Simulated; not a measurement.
# Cl2O2Ti2, LC-ωPBE: a self-consistent calculation at fixed positions

Program: an electronic-structure code (development build), plane waves with its own PAW datasets. The cell is a known structure type with other elements put in, at an estimated volume. It was generated, and needn't be a real material. It carries a charge of +2 e.

## Input

Lengths are in Å, energies in eV and positions fractional. Keys for the starting density, mixing and convergence are left out.

```yaml
crystal:
  lattice:
    - [3.642619, 0.0, 0.0]
    - [0.0, 3.642619, 0.0]
    - [0.0, 0.0, 6.17424]
  atoms:
    - { symbol: Cl, position: [0.0, 0.5, 0.635] }
    - { symbol: Cl, position: [0.5, 0.0, 0.365] }
    - { symbol: O, position: [0.0, 0.0, 0.0] }
    - { symbol: O, position: [0.5, 0.5, 0.0] }
    - { symbol: Ti, position: [0.0, 0.5, 0.18], spin: 1.0 }
    - { symbol: Ti, position: [0.5, 0.0, 0.82], spin: 1.0 }
kpoints:
  mp_grid: { grid: [3, 3, 2], shift: [0, 0, 0] }
magnetization:
  spin_polarized: true
scf:
  occupations: { method: fermi_dirac }
hamiltonian:
  pseudopotentials: { kind: paw }
  xc: lc_wpbe
total_charge: 2
basis:
  ecutwfc: 420
```

## Result

The hybrid ran on the mesh above. Its free energy and density were then corrected to a 5×5×3 mesh, by adding the change that a PBE run showed between the two meshes.

- Free energy: -8326.0350 eV per cell, -1387.6725 eV per atom (its zero depends on the PAW datasets)
- Valence electrons: 48
- k-points at the start of the run: 6
- Spin: collinear, with every site's spin moment under 0.01 μB

Electrons near each atom are the smooth valence density's integral over a sphere (radii in Å: Cl 1.28, O 0.95, Ti 1.40). The spheres may overlap, only waves up to 11 Å⁻¹ are summed, and the values aren't ionic charges.

| Atom | Electrons |
|---|---|
| Cl 1 | 6.10 |
| Cl 2 | 6.10 |
| O 3 | 5.61 |
| O 4 | 5.61 |
| Ti 5 | 10.21 |
| Ti 6 | 10.21 |

Long-wave Fourier components of the smooth valence density, as the integral over the cell of the density times exp(-iG·r), in electrons:

| h k l | d, Å | Re | Im |
|---|---|---|---|
| 0 0 1 | 6.174 | 12.0 | 0.00 |
| 0 1 1 | 3.137 | 0.00 | 7.29 |
| 0 1 -1 | 3.137 | 0.00 | -7.29 |
| 1 0 1 | 3.137 | 0.00 | -7.29 |
| 1 0 -1 | 3.137 | 0.00 | 7.29 |
| 0 0 2 | 3.087 | -0.70 | 0.00 |
| 1 1 0 | 2.576 | -9.47 | 0.00 |
| 1 -1 0 | 2.576 | -9.47 | 0.00 |
| 1 1 1 | 2.377 | 5.57 | 0.00 |
| 1 1 -1 | 2.377 | 5.57 | 0.00 |
| 1 -1 1 | 2.377 | 5.57 | 0.00 |
| 1 -1 -1 | 2.377 | 5.57 | 0.00 |
| 0 1 2 | 2.355 | 0.00 | 13.1 |
| 0 1 -2 | 2.355 | 0.00 | -13.1 |

This state isn't known to be the ground state. A hybrid can settle in a wrong state on a partly filled d or f shell, so these values are doubtful.
